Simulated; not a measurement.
# Cr2F4, r2SCAN +U: a self-consistent calculation at fixed positions

Program: an electronic-structure code (development build), plane waves with its own PAW datasets. The cell is a known structure type with other elements put in, at an estimated volume. It was generated, and needn't be a real material.

## Input

Lengths are in Å, energies in eV and positions fractional. Keys for the starting density, mixing and convergence are left out.

```yaml
crystal:
  lattice:
    - [2.472247, 4.944494, 2.472247]
    - [2.472247, 0.0, 2.472247]
    - [-2.472247, 0.0, 2.472247]
  atoms:
    - { symbol: Cr, position: [0.0, 0.0, 0.0] }
    - { symbol: Cr, position: [0.5, 0.0, 0.5] }
    - { symbol: F, position: [0.25, 0.25, 0.0] }
    - { symbol: F, position: [0.75, 0.25, 0.5] }
    - { symbol: F, position: [0.25, 0.75, 0.5] }
    - { symbol: F, position: [0.75, 0.75, 0.0] }
kpoints:
  mp_grid: { grid: [4, 6, 5], shift: [0.5, 0.0, 0.0] }
magnetization:
  spin_polarized: true
scf:
  occupations: { method: fermi_dirac }
hamiltonian:
  pseudopotentials: { kind: paw }
  xc: r2scan
  hubbard:
    projectors: atomic
    sites: [{ species: Cr, l: d, u_eff: 6.29 }]
    double_counting: amf
basis:
  ecutwfc: 500
```

## Result

- Free energy: -10015.0781 eV per cell, -1669.1797 eV per atom (its zero depends on the PAW datasets)
- Energy extrapolated to zero smearing: -10015.0781 eV per cell
- Valence electrons: 56
- k-points at the start of the run: 60 (the crystal's symmetry wasn't imposed)
- Spin: collinear, with every site's spin moment under 0.01 μB

Electrons near each atom are the smooth valence density's integral over a sphere (radii in Å: Cr 1.40, F 0.96). The spheres may overlap, only waves up to 11 Å⁻¹ are summed, and the values aren't ionic charges.

| Atom | Electrons |
|---|---|
| Cr 1 | 13.20 |
| Cr 2 | 13.20 |
| F 3 | 6.83 |
| F 4 | 6.83 |
| F 5 | 6.83 |
| F 6 | 6.83 |

Long-wave Fourier components of the smooth valence density, as its integral over the cell times exp(-iG·r), in electrons:

| h k l | d, Å | Re | Im |
|---|---|---|---|
| 0 1 0 | 2.855 | 18.1 | 0.00 |
| 1 0 1 | 2.855 | 18.1 | 0.00 |
| 1 0 -1 | 2.855 | 18.1 | 0.00 |
| 2 1 0 | 2.855 | 18.1 | 0.00 |
| 1 1 1 | 2.472 | -3.20 | 0.00 |
| 1 1 -1 | 2.472 | -3.20 | 0.00 |
| 2 0 0 | 2.472 | -3.21 | 0.00 |
| 0 1 1 | 2.211 | 0.04 | 0.00 |
| 0 1 -1 | 2.211 | -0.04 | 0.00 |
| 2 1 1 | 2.211 | -0.04 | 0.00 |
| 2 1 -1 | 2.211 | 0.04 | 0.00 |
| 2 0 1 | 2.019 | -0.07 | 0.00 |
| 2 0 -1 | 2.019 | 0.07 | 0.00 |
| 3 1 1 | 1.748 | 25.1 | 0.00 |

This state isn't known to be the ground state.
